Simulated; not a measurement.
# S2Fe2, PBE +U with spin-orbit coupling: a self-consistent calculation at fixed positions

Program: an electronic-structure code (development build), plane waves with its own PAW datasets. The cell is a known structure type with other elements put in, at an estimated volume. It was generated, and needn't be a real material.

## Input

Lengths are in Å, energies in eV and positions fractional. Keys for the starting density, mixing and convergence are left out.

```yaml
crystal:
  lattice:
    - [1.700738, 2.945762, 0.0]
    - [-1.700738, 2.945762, 0.0]
    - [0.0, 0.0, 5.153469]
  atoms:
    - { symbol: S, position: [0.3333, 0.3334, 0.25] }
    - { symbol: S, position: [0.6666, 0.6667, 0.75] }
    - { symbol: Fe, position: [0.0, 0.0, 0.0], spin: 4, spin_axis: [0.78716, 0.32514, -0.52409] }
    - { symbol: Fe, position: [0.0, 0.0, 0.5], spin: 4, spin_axis: [0.80551, 0.1186, 0.58059] }
kpoints:
  mp_grid: { grid: [6, 6, 4], shift: [0.0, 0.0, 0.5] }
magnetization:
  noncollinear: true
  spin_orbit: true
scf:
  occupations: { method: fermi_dirac }
hamiltonian:
  pseudopotentials: { kind: paw_fr }
  xc: pbe
  hubbard:
    projectors: all-electron-ortho-atomic
    sites: [{ species: Fe, l: d, u_eff: 1.21 }]
basis:
  ecutwfc: 420
```

## Result

- Free energy: -10764.5503 eV per cell, -2691.1376 eV per atom (its zero depends on the PAW datasets)
- Energy extrapolated to zero smearing: -10764.4925 eV per cell
- Valence electrons: 44
- k-points at the start of the run: 144
- Spin: spinor wavefunctions
- Total spin moment of the cell: about (0.0, 0.0, 0.0) μB

Electrons near each atom are the smooth valence density's integral over a sphere (radii in Å: S 1.32, Fe 1.40). The spheres may overlap, only waves up to 11 Å⁻¹ are summed, and the values aren't ionic charges. The spin moments are the program's own, under a smooth weight round each atom that overlaps its neighbours', so an atom can show some of a neighbour's spin and they needn't add up to the total.

| Atom | Electrons | Spin moment (x, y, z), μB |
|---|---|---|
| S 1 | 5.68 | 0.00, 0.00, 0.00 |
| S 2 | 5.68 | 0.00, 0.00, 0.00 |
| Fe 3 | 16.07 | -1.08, -1.80, 0.88 |
| Fe 4 | 16.07 | 1.08, 1.80, -0.88 |

Eigenvalues of the Hubbard occupation matrices (spin and orbital together):

- Fe 3 3d: 0.26 0.28 0.38 0.44 0.81 0.87 0.89 0.93 0.97 0.98
- Fe 4 3d: 0.26 0.28 0.38 0.44 0.81 0.87 0.89 0.93 0.97 0.98

Long-wave Fourier components of the smooth valence density, as its integral over the cell times exp(-iG·r), in electrons:

| h k l | d, Å | Re | Im |
|---|---|---|---|
| 0 1 0 | 2.946 | 20.1 | 0.00 |
| 1 0 0 | 2.946 | 20.1 | 0.00 |
| 1 1 0 | 2.946 | 20.1 | 0.00 |
| 0 0 2 | 2.577 | 16.9 | 0.00 |
| 0 1 1 | 2.557 | -3.23 | 0.00 |
| 0 1 -1 | 2.557 | 3.23 | 0.00 |
| 1 0 1 | 2.557 | -3.31 | 0.00 |
| 1 0 -1 | 2.557 | 3.24 | 0.00 |
| 1 1 1 | 2.557 | 3.31 | 0.00 |
| 1 1 -1 | 2.557 | -3.24 | 0.00 |
| 0 1 2 | 1.940 | 17.0 | 0.00 |
| 0 1 -2 | 1.940 | 17.0 | 0.00 |
| 1 0 2 | 1.940 | 17.1 | 0.00 |
| 1 0 -2 | 1.940 | 16.9 | 0.00 |

This state isn't known to be the ground state.
